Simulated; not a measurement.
# Zn6Lu2, LDA: a self-consistent calculation at fixed positions

Program: an electronic-structure code (development build), plane waves with its own PAW datasets. The cell is a known structure type with other elements put in, at an estimated volume. It was generated, and needn't be a real material.

## Input

Lengths are in Å, energies in eV and positions fractional. Keys for the starting density, mixing and convergence are left out.

```yaml
crystal:
  lattice:
    - [3.16209, 4.657661, 0.0]
    - [3.16209, -4.657661, 0.0]
    - [0.0, 0.0, -4.225863]
  atoms:
    - { symbol: Zn, position: [0.3079, 0.1179, 0.75] }
    - { symbol: Zn, position: [0.6921, 0.8821, 0.25] }
    - { symbol: Zn, position: [0.1179, 0.3079, 0.25] }
    - { symbol: Zn, position: [0.8821, 0.6921, 0.75] }
    - { symbol: Lu, position: [0.3679, 0.6321, 0.75] }
    - { symbol: Lu, position: [0.6321, 0.3679, 0.25] }
    - { symbol: Zn, position: [0.8249, 0.1751, 0.75] }
    - { symbol: Zn, position: [0.1751, 0.8249, 0.25] }
kpoints:
  mp_grid: { grid: [4, 4, 4], shift: [0.5, 0.5, 0.5] }
magnetization:
  spin_polarized: false
scf:
  occupations: { method: fermi_dirac }
  lower_state_search: "off"
hamiltonian:
  pseudopotentials: { kind: paw }
  xc: lda
basis:
  ecutwfc: 420
```

## Result

- Free energy: -48465.7662 eV per cell, -6058.2208 eV per atom (its zero depends on the PAW datasets)
- Energy extrapolated to zero smearing: -48465.6938 eV per cell
- Valence electrons: 122
- k-points at the start of the run: 12
- Spin: not polarised

Electrons near each atom are the smooth valence density's integral over a sphere (radii in Å: Zn 1.40, Lu 1.40). The spheres may overlap, only waves up to 11 Å⁻¹ are summed, and the values aren't ionic charges.

| Atom | Electrons |
|---|---|
| Zn 1 | 11.54 |
| Zn 2 | 11.54 |
| Zn 3 | 11.54 |
| Zn 4 | 11.54 |
| Lu 5 | 23.14 |
| Lu 6 | 23.14 |
| Zn 7 | 11.50 |
| Zn 8 | 11.50 |

Long-wave Fourier components of the smooth valence density, as the integral over the cell of the density times exp(-iG·r), in electrons:

| h k l | d, Å | Re | Im |
|---|---|---|---|
| 0 1 0 | 5.232 | -11.7 | 0.00 |
| 1 0 0 | 5.232 | -11.7 | 0.00 |
| 1 -1 0 | 4.658 | -0.74 | 0.00 |
| 0 1 1 | 3.288 | -15.5 | 0.00 |
| 0 1 -1 | 3.288 | 15.5 | 0.00 |
| 1 0 1 | 3.288 | 15.5 | 0.00 |
| 1 0 -1 | 3.288 | -15.5 | 0.00 |
| 1 1 0 | 3.162 | 21.8 | 0.00 |
| 1 -1 1 | 3.130 | -16.8 | 0.00 |
| 1 -1 -1 | 3.130 | 16.8 | 0.00 |
| 1 -2 0 | 2.787 | 8.41 | 0.00 |
| 2 -1 0 | 2.787 | 8.41 | 0.00 |
| 0 2 0 | 2.616 | -22.2 | 0.00 |
| 2 0 0 | 2.616 | -22.2 | 0.00 |

This state isn't known to be the ground state.
